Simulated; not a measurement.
# TmF2, PBE +U with spin-orbit coupling: a self-consistent calculation at fixed positions

Program: an electronic-structure code (development build), plane waves with its own PAW datasets. The cell is a known structure type with other elements put in, at an estimated volume, with no exact symmetry. It was generated, and needn't be a real material.

## Input

Lengths are in Å, energies in eV and positions fractional. Keys for the starting density, mixing and convergence are left out.

```yaml
crystal:
  lattice:
    - [0.0, 2.8651324, 2.8651324]
    - [2.8651324, 0.0, 2.8651324]
    - [2.8651324, 2.8651324, 0.0]
  atoms:
    - { symbol: Tm, position: [0.996221038, 0.000576906, 0.003392568] }
    - { symbol: F, position: [0.247171437, 0.259043395, 0.245668414] }
    - { symbol: F, position: [0.758632844, 0.748169422, 0.73774178] }
kpoints:
  mp_grid: { grid: [5, 5, 5], shift: [0.0, 0.0, 0.0] }
magnetization:
  noncollinear: true
  spin_orbit: true
scf:
  occupations: { method: fermi_dirac }
hamiltonian:
  pseudopotentials: { kind: paw_fr }
  xc: pbe
  hubbard:
    projectors: all-electron-ortho-atomic
    sites: [{ species: Tm, l: f, u_eff: 2.85 }]
basis:
  ecutwfc: 420
```

## Result

- Free energy: -14547.8972 eV per cell, -4849.2991 eV per atom (its zero depends on the PAW datasets)
- Energy extrapolated to zero smearing: -14547.8234 eV per cell
- Valence electrons: 37
- k-points at the start of the run: 63
- Spin: spinor wavefunctions, with every site's spin moment under 0.01 μB

Electrons near each atom are the smooth valence density's integral over a sphere (radii in Å: Tm 1.40, F 0.96). The spheres may overlap, only waves up to 11 Å⁻¹ are summed, and the values aren't ionic charges.

| Atom | Electrons |
|---|---|
| Tm 1 | 20.84 |
| F 2 | 6.70 |
| F 3 | 6.70 |

Eigenvalues of the Hubbard occupation matrices (spin and orbital together):

- Tm 1 4f: 0.44 0.44 1.00 1.00 1.00 1.00 1.00 1.00 1.00 1.00 1.00 1.00 1.00 1.00

Long-wave Fourier components of the smooth valence density, as its integral over the cell times exp(-iG·r), in electrons:

| h k l | d, Å | Re | Im |
|---|---|---|---|
| 0 0 1 | 3.308 | 16.4 | -0.37 |
| 0 1 0 | 3.308 | 16.3 | -0.05 |
| 1 0 0 | 3.308 | 17.2 | 0.39 |
| 1 1 1 | 3.308 | 17.0 | -0.02 |
| 0 1 1 | 2.865 | 4.74 | -0.70 |
| 1 0 1 | 2.865 | 4.73 | -0.33 |
| 1 1 0 | 2.865 | 4.73 | 0.75 |
| 0 1 -1 | 2.026 | 20.0 | -0.40 |
| 1 0 -1 | 2.026 | 20.0 | -0.03 |
| 1 1 2 | 2.026 | 20.0 | 0.25 |
| 1 2 1 | 2.026 | 20.0 | -0.15 |
| 1 -1 0 | 2.026 | 20.0 | 0.36 |
| 2 1 1 | 2.026 | 20.0 | 0.21 |
| 0 1 2 | 1.728 | 10.6 | -0.41 |

A later search on this cell and these settings reached a lower state, so the state above isn't the ground state. An open f shell has many self-consistent states, and a run often ends in a higher one.
